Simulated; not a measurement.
# Lu2Si2S, a composed functional: a self-consistent calculation at fixed positions

Program: an electronic-structure code (development build), plane waves with its own PAW datasets. The cell is a known structure type with other elements put in, at an estimated volume. It was generated, and needn't be a real material.

## Input

Lengths are in Å, energies in eV and positions fractional. Keys for the starting density, mixing and convergence are left out.

```yaml
crystal:
  lattice:
    - [0.0, 0.0, 4.064116]
    - [4.274381, -2.875659, 2.032058]
    - [4.274381, 2.875659, -2.032058]
  atoms:
    - { symbol: Lu, position: [0.5, 0.71113, 0.71113] }
    - { symbol: Lu, position: [0.5, 0.28887, 0.28887] }
    - { symbol: Si, position: [0.7893, 0.7107, 0.2893] }
    - { symbol: Si, position: [0.2107, 0.2893, 0.7107] }
    - { symbol: S, position: [0.0, 0.0, 0.0] }
kpoints:
  mp_grid: { grid: [5, 4, 4], shift: [0.0, 0.5, 0.5] }
magnetization:
  spin_polarized: false
scf:
  occupations: { method: fermi_dirac }
  lower_state_search: "off"
hamiltonian:
  pseudopotentials: { kind: paw }
  xc: { exchange: r2scan, correlation: pbe }
basis:
  ecutwfc: 500
```

## Result

- Free energy: -31669.6862 eV per cell, -6333.9372 eV per atom (its zero depends on the PAW datasets)
- Energy extrapolated to zero smearing: -31669.6632 eV per cell
- Valence electrons: 64
- k-points at the start of the run: 26
- Spin: not polarised

Electrons near each atom are the smooth valence density's integral over a sphere (radii in Å: Lu 1.40, Si 1.40, S 1.32). The spheres may overlap, only waves up to 11 Å⁻¹ are summed, and the values aren't ionic charges.

| Atom | Electrons |
|---|---|
| Lu 1 | 22.82 |
| Lu 2 | 22.82 |
| Si 3 | 3.45 |
| Si 4 | 3.45 |
| S 5 | 5.31 |

Long-wave Fourier components of the smooth valence density, as its integral over the cell times exp(-iG·r), in electrons:

| h k l | d, Å | Re | Im |
|---|---|---|---|
| 0 0 1 | 4.772 | -7.15 | 0.00 |
| 0 1 0 | 4.772 | -7.15 | 0.00 |
| 0 1 1 | 4.274 | -27.4 | 0.00 |
| 1 0 -1 | 3.670 | 9.12 | 0.00 |
| 1 1 0 | 3.670 | 9.12 | 0.00 |
| 1 0 0 | 3.319 | -32.5 | 0.00 |
| 1 1 -1 | 3.319 | -32.5 | 0.00 |
| 0 1 -1 | 2.876 | 34.1 | 0.00 |
| 1 0 -2 | 2.622 | 30.2 | 0.00 |
| 1 1 1 | 2.622 | 30.2 | 0.00 |
| 1 2 0 | 2.622 | 30.2 | 0.00 |
| 1 -1 -1 | 2.622 | 30.2 | 0.00 |
| 0 1 2 | 2.553 | 22.2 | 0.00 |
| 0 2 1 | 2.553 | 22.2 | 0.00 |

This state isn't known to be the ground state.
